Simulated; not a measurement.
# Ca4H4Rh, r2SCAN: a self-consistent calculation at fixed positions

Program: an electronic-structure code (development build), plane waves with its own PAW datasets. The cell is a known structure type with other elements put in, then strained and with its atoms displaced. It was generated, and needn't be a real material.

## Input

Lengths are in Å, energies in eV and positions fractional. Keys for the starting density, mixing and convergence are left out.

```yaml
crystal:
  lattice:
    - [0.023656, 0.017765, 4.884455]
    - [3.797893, -3.755316, 2.446766]
    - [3.766766, 3.747845, -2.410313]
  atoms:
    - { symbol: Ca, position: [0.205723, 0.175404, 0.5926] }
    - { symbol: Ca, position: [0.353883, 0.42158, 0.161057] }
    - { symbol: Ca, position: [0.794102, 0.839363, 0.381958] }
    - { symbol: Ca, position: [0.583785, 0.60707, 0.788816] }
    - { symbol: H, position: [0.302949, 0.74867, 0.364586] }
    - { symbol: H, position: [0.095703, 0.64821, 0.780908] }
    - { symbol: H, position: [0.682546, 0.224761, 0.599033] }
    - { symbol: H, position: [0.944228, 0.347856, 0.253077] }
    - { symbol: Rh, position: [0.970668, 0.020555, 0.984663] }
kpoints:
  mp_grid: { grid: [5, 4, 4], shift: [0.5, 0.0, 0.5] }
magnetization:
  spin_polarized: false
scf:
  occupations: { method: fermi_dirac }
  lower_state_search: "off"
hamiltonian:
  pseudopotentials: { kind: paw }
  xc: r2scan
basis:
  ecutwfc: 500
```

## Result

- Free energy: -13767.2147 eV per cell, -1529.6905 eV per atom (its zero depends on the PAW datasets)
- Energy extrapolated to zero smearing: -13767.1736 eV per cell
- Valence electrons: 61
- k-points at the start of the run: 40
- Spin: not polarised

Electrons near each atom are the smooth valence density's integral over a sphere (radii in Å: Ca 1.40, H 0.66, Rh 1.40). The spheres may overlap, only waves up to 11 Å⁻¹ are summed, and the values aren't ionic charges.

| Atom | Electrons |
|---|---|
| Ca 1 | 8.54 |
| Ca 2 | 8.54 |
| Ca 3 | 8.50 |
| Ca 4 | 8.52 |
| H 5 | 0.66 |
| H 6 | 0.63 |
| H 7 | 0.64 |
| H 8 | 0.63 |
| Rh 9 | 16.05 |

Long-wave Fourier components of the smooth valence density, as its integral over the cell times exp(-iG·r), in electrons:

| h k l | d, Å | Re | Im |
|---|---|---|---|
| 0 1 0 | 5.339 | 8.33 | -1.11 |
| 0 0 1 | 5.328 | 7.16 | 1.22 |
| 1 1 0 | 4.121 | 8.39 | 1.88 |
| 1 0 0 | 4.110 | 7.43 | 0.11 |
| 1 0 -1 | 4.085 | 7.21 | 2.16 |
| 1 1 -1 | 4.083 | 4.89 | -0.18 |
| 0 1 1 | 3.782 | 3.45 | -0.76 |
| 0 1 -1 | 3.760 | 2.83 | -1.72 |
| 1 1 1 | 2.793 | 27.7 | 4.54 |
| 1 2 0 | 2.787 | 2.82 | 0.48 |
| 1 0 1 | 2.785 | 4.83 | -0.44 |
| 1 -1 0 | 2.777 | 27.0 | 6.76 |
| 1 -1 -1 | 2.773 | 2.88 | 2.69 |
| 1 2 -1 | 2.771 | 27.2 | -4.97 |

This state isn't known to be the ground state.
